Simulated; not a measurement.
# Sn3Ti, a composed functional: a self-consistent calculation at fixed positions

Program: an electronic-structure code (development build), plane waves with its own PAW datasets. The cell is a known structure type with other elements put in, at an estimated volume. It was generated, and needn't be a real material.

## Input

Lengths are in Å, energies in eV and positions fractional. Keys for the starting density, mixing and convergence are left out.

```yaml
crystal:
  lattice:
    - [4.44092468, 0.0, 0.0]
    - [0.0, 4.44092468, 0.0]
    - [0.0, 0.0, 4.44092468]
  atoms:
    - { symbol: Sn, position: [0.0, 0.5, 0.5] }
    - { symbol: Sn, position: [0.5, 0.0, 0.5] }
    - { symbol: Sn, position: [0.5, 0.5, 0.0] }
    - { symbol: Ti, position: [0.0, 0.0, 0.0] }
kpoints:
  mp_grid: { grid: [4, 4, 4], shift: [0.0, 0.0, 0.0] }
magnetization:
  spin_polarized: false
scf:
  occupations: { method: fermi_dirac }
  lower_state_search: "off"
hamiltonian:
  pseudopotentials: { kind: paw }
  xc: { exchange: pbe, correlation: lda }
basis:
  ecutwfc: 420
```

## Result

- Free energy: -20764.4825 eV per cell, -5191.1206 eV per atom (its zero depends on the PAW datasets)
- Energy extrapolated to zero smearing: -20764.4065 eV per cell
- Valence electrons: 54
- k-points at the start of the run: 10
- Spin: not polarised

Electrons near each atom are the smooth valence density's integral over a sphere (radii in Å: Sn 1.40, Ti 1.40). The spheres may overlap, only waves up to 11 Å⁻¹ are summed, and the values aren't ionic charges.

| Atom | Electrons |
|---|---|
| Sn 1 | 12.36 |
| Sn 2 | 12.36 |
| Sn 3 | 12.36 |
| Ti 4 | 10.71 |

Long-wave Fourier components of the smooth valence density, as its integral over the cell times exp(-iG·r), in electrons:

| h k l | d, Å | Re | Im |
|---|---|---|---|
| 0 0 1 | 4.441 | -1.32 | 0.00 |
| 0 1 0 | 4.441 | -1.32 | 0.00 |
| 1 0 0 | 4.441 | -1.32 | 0.00 |
| 0 1 1 | 3.140 | -0.98 | 0.00 |
| 0 1 -1 | 3.140 | -0.98 | 0.00 |
| 1 0 1 | 3.140 | -0.98 | 0.00 |
| 1 0 -1 | 3.140 | -0.98 | 0.00 |
| 1 1 0 | 3.140 | -0.98 | 0.00 |
| 1 -1 0 | 3.140 | -0.98 | 0.00 |
| 1 1 1 | 2.564 | 27.5 | 0.00 |
| 1 1 -1 | 2.564 | 27.5 | 0.00 |
| 1 -1 1 | 2.564 | 27.5 | 0.00 |
| 1 -1 -1 | 2.564 | 27.5 | 0.00 |
| 0 0 2 | 2.220 | 23.4 | 0.00 |

This state isn't known to be the ground state.
